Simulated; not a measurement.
# TmSi2Sr2, a composed functional: a self-consistent calculation at fixed positions

Program: an electronic-structure code (development build), plane waves with its own PAW datasets. The cell is a known structure type with other elements put in, at an estimated volume. It was generated, and needn't be a real material.

## Input

Lengths are in Å, energies in eV and positions fractional. Keys for the starting density, mixing and convergence are left out.

```yaml
crystal:
  lattice:
    - [0.0, 4.678173, 0.0]
    - [4.678173, 0.0, 0.0]
    - [2.339086, 2.339086, -5.456979]
  atoms:
    - { symbol: Tm, position: [0.0, 0.0, 0.0] }
    - { symbol: Si, position: [0.375, 0.375, 0.25] }
    - { symbol: Si, position: [0.625, 0.625, 0.75] }
    - { symbol: Sr, position: [0.75, 0.25, 0.5] }
    - { symbol: Sr, position: [0.25, 0.75, 0.5] }
kpoints:
  mp_grid: { grid: [4, 4, 4], shift: [0.0, 0.0, 0.0] }
magnetization:
  spin_polarized: false
scf:
  occupations: { method: fermi_dirac }
  lower_state_search: "off"
hamiltonian:
  pseudopotentials: { kind: paw }
  xc:
    exchange: { pbe: { weight: 1.0, kappa: 0.894, mu: 0.2678 } }
    correlation: pbe
basis:
  ecutwfc: 420
```

## Result

- Free energy: -21410.3172 eV per cell, -4282.0634 eV per atom (its zero depends on the PAW datasets)
- Energy extrapolated to zero smearing: -21410.1029 eV per cell
- Valence electrons: 51
- k-points at the start of the run: 13
- Spin: not polarised

Electrons near each atom are the smooth valence density's integral over a sphere (radii in Å: Tm 1.40, Si 1.40, Sr 1.40). The spheres may overlap, only waves up to 11 Å⁻¹ are summed, and the values aren't ionic charges.

| Atom | Electrons |
|---|---|
| Tm 1 | 20.80 |
| Si 2 | 3.39 |
| Si 3 | 3.39 |
| Sr 4 | 8.47 |
| Sr 5 | 8.47 |

Long-wave Fourier components of the smooth valence density, as its integral over the cell times exp(-iG·r), in electrons:

| h k l | d, Å | Re | Im |
|---|---|---|---|
| 0 0 1 | 5.457 | 4.70 | 0.00 |
| 0 1 0 | 4.300 | 15.4 | 0.00 |
| 0 1 1 | 4.300 | 15.4 | 0.00 |
| 1 0 0 | 4.300 | 15.4 | 0.00 |
| 1 0 1 | 4.300 | 15.4 | 0.00 |
| 1 -1 0 | 3.308 | 9.15 | 0.00 |
| 1 1 1 | 3.308 | 9.15 | 0.00 |
| 0 1 -1 | 2.872 | 16.9 | 0.00 |
| 1 0 -1 | 2.872 | 16.9 | 0.00 |
| 0 1 2 | 2.872 | 16.9 | 0.00 |
| 1 0 2 | 2.872 | 16.9 | 0.00 |
| 1 1 0 | 2.829 | 23.8 | 0.00 |
| 1 1 2 | 2.829 | 23.8 | 0.00 |
| 1 -1 1 | 2.829 | 23.8 | 0.00 |

This state isn't known to be the ground state.
